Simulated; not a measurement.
# Cs2N2O6, r2SCAN: a self-consistent calculation at fixed positions

Program: an electronic-structure code (development build), plane waves with its own PAW datasets. The cell is a crystal's, with a point defect. It was generated, and needn't be a real material.

## Input

Lengths are in Å, energies in eV and positions fractional. Keys for the starting density, mixing and convergence are left out.

```yaml
crystal:
  lattice:
    - [5.833546, -0.02772, -0.010206]
    - [-0.024424, 5.173767, 0.061937]
    - [-0.008704, 0.05995, 5.065611]
  atoms:
    - { symbol: Cs, position: [0.993825, 0.504677, 0.591738] }
    - { symbol: Cs, position: [0.501897, 0.996172, 0.412243] }
    - { symbol: "N", position: [0.000609, 0.994941, 0.004525] }
    - { symbol: O, position: [0.497233, 0.500533, 0.005622] }
    - { symbol: O, position: [0.18051, 0.994619, 0.883451] }
    - { symbol: O, position: [0.818855, 0.999791, 0.88251] }
    - { symbol: "N", position: [0.686359, 0.501033, 0.119512] }
    - { symbol: O, position: [0.316891, 0.498915, 0.115988] }
    - { symbol: O, position: [0.99774, 0.99703, 0.237726] }
    - { symbol: O, position: [0.501286, 0.497582, 0.759501] }
kpoints:
  mp_grid: { grid: [3, 4, 4], shift: [0.5, 0.5, 0.5] }
magnetization:
  spin_polarized: false
scf:
  occupations: { method: fermi_dirac }
  lower_state_search: "off"
hamiltonian:
  pseudopotentials: { kind: paw }
  xc: r2scan
basis:
  ecutwfc: 500
```

## Result

- Free energy: -15538.8087 eV per cell, -1553.8809 eV per atom (its zero depends on the PAW datasets)
- Energy extrapolated to zero smearing: -15538.8084 eV per cell
- Valence electrons: 64
- k-points at the start of the run: 24
- Spin: not polarised

Electrons near each atom are the smooth valence density's integral over a sphere (radii in Å: Cs 1.40, N 1.02, O 0.95). The spheres may overlap, only waves up to 11 Å⁻¹ are summed, and the values aren't ionic charges.

| Atom | Electrons |
|---|---|
| Cs 1 | 6.72 |
| Cs 2 | 6.71 |
| N 3 | 7.28 |
| O 4 | 6.99 |
| O 5 | 6.10 |
| O 6 | 6.08 |
| N 7 | 5.39 |
| O 8 | 6.20 |
| O 9 | 6.19 |
| O 10 | 6.06 |

Long-wave Fourier components of the smooth valence density, as the integral over the cell of the density times exp(-iG·r), in electrons:

| h k l | d, Å | Re | Im |
|---|---|---|---|
| 1 0 0 | 5.833 | -0.32 | -0.50 |
| 0 1 0 | 5.173 | 0.04 | 0.67 |
| 0 0 1 | 5.064 | 15.0 | 0.57 |
| 1 -1 0 | 3.888 | 16.8 | 0.47 |
| 1 1 0 | 3.852 | 17.0 | 1.21 |
| 1 0 -1 | 3.830 | 0.28 | -1.09 |
| 1 0 1 | 3.818 | -0.94 | -0.94 |
| 0 1 1 | 3.663 | -0.08 | -1.68 |
| 0 1 -1 | 3.576 | -0.16 | 1.67 |
| 1 -1 -1 | 3.115 | 17.2 | 0.74 |
| 1 1 1 | 3.089 | 18.5 | 1.18 |
| 1 -1 1 | 3.055 | 18.4 | 0.67 |
| 1 1 -1 | 3.043 | 17.1 | 0.74 |
| 2 0 0 | 2.917 | 9.73 | 1.15 |

This state isn't known to be the ground state.
